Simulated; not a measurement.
# F6KYCs2, a composed functional: a self-consistent calculation at fixed positions

Program: an electronic-structure code (development build), plane waves with its own PAW datasets. The cell matches entry 1539460 of the Crystallography Open Database, at 0.973 times its volume per atom.

## Input

Lengths are in Å, energies in eV and positions fractional. Keys for the starting density, mixing and convergence are left out.

```yaml
crystal:
  lattice:
    - [0.0, 4.679078, 4.679078]
    - [4.679078, 0.0, 4.679078]
    - [4.679078, 4.679078, 0.0]
  atoms:
    - { symbol: F, position: [0.775, 0.225, 0.225] }
    - { symbol: F, position: [0.225, 0.775, 0.225] }
    - { symbol: F, position: [0.225, 0.775, 0.775] }
    - { symbol: F, position: [0.775, 0.225, 0.775] }
    - { symbol: F, position: [0.225, 0.225, 0.775] }
    - { symbol: F, position: [0.775, 0.775, 0.225] }
    - { symbol: K, position: [0.5, 0.5, 0.5] }
    - { symbol: "Y", position: [0.0, 0.0, 0.0] }
    - { symbol: Cs, position: [0.25, 0.25, 0.25] }
    - { symbol: Cs, position: [0.75, 0.75, 0.75] }
kpoints:
  mp_grid: { grid: [4, 4, 4], shift: [0.0, 0.0, 0.0] }
magnetization:
  spin_polarized: false
scf:
  occupations: { method: tetrahedron }
  lower_state_search: "off"
hamiltonian:
  pseudopotentials: { kind: paw }
  xc: { exchange: { rpw86: 0.41, b88: 0.59 }, correlation: pbe }
basis:
  ecutwfc: 420
```

## Result

- Free energy: -21722.9926 eV per cell, -2172.2993 eV per atom (its zero depends on the PAW datasets)
- Valence electrons: 80
- k-points at the start of the run: 8
- Spin: not polarised

Electrons near each atom are the smooth valence density's integral over a sphere (radii in Å: F 0.96, K 1.40, Y 1.40, Cs 1.40). The spheres may overlap, only waves up to 11 Å⁻¹ are summed, and the values aren't ionic charges.

| Atom | Electrons |
|---|---|
| F 1 | 6.73 |
| F 2 | 6.73 |
| F 3 | 6.73 |
| F 4 | 6.73 |
| F 5 | 6.73 |
| F 6 | 6.73 |
| K 7 | 7.90 |
| Y 8 | 9.37 |
| Cs 9 | 6.68 |
| Cs 10 | 6.68 |

Long-wave Fourier components of the smooth valence density, as its integral over the cell times exp(-iG·r), in electrons:

| h k l | d, Å | Re | Im |
|---|---|---|---|
| 0 0 1 | 5.403 | 7.24 | 0.00 |
| 0 1 0 | 5.403 | 7.24 | 0.00 |
| 1 0 0 | 5.403 | 7.24 | 0.00 |
| 1 1 1 | 5.403 | 7.24 | 0.00 |
| 0 1 1 | 4.679 | 17.1 | 0.00 |
| 1 0 1 | 4.679 | 17.1 | 0.00 |
| 1 1 0 | 4.679 | 17.1 | 0.00 |
| 0 1 -1 | 3.309 | 8.03 | 0.00 |
| 1 0 -1 | 3.309 | 8.03 | 0.00 |
| 1 1 2 | 3.309 | 8.03 | 0.00 |
| 1 -1 0 | 3.309 | 8.03 | 0.00 |
| 1 2 1 | 3.309 | 8.03 | 0.00 |
| 2 1 1 | 3.309 | 8.03 | 0.00 |
| 0 1 2 | 2.822 | -1.36 | 0.00 |

This state isn't known to be the ground state.
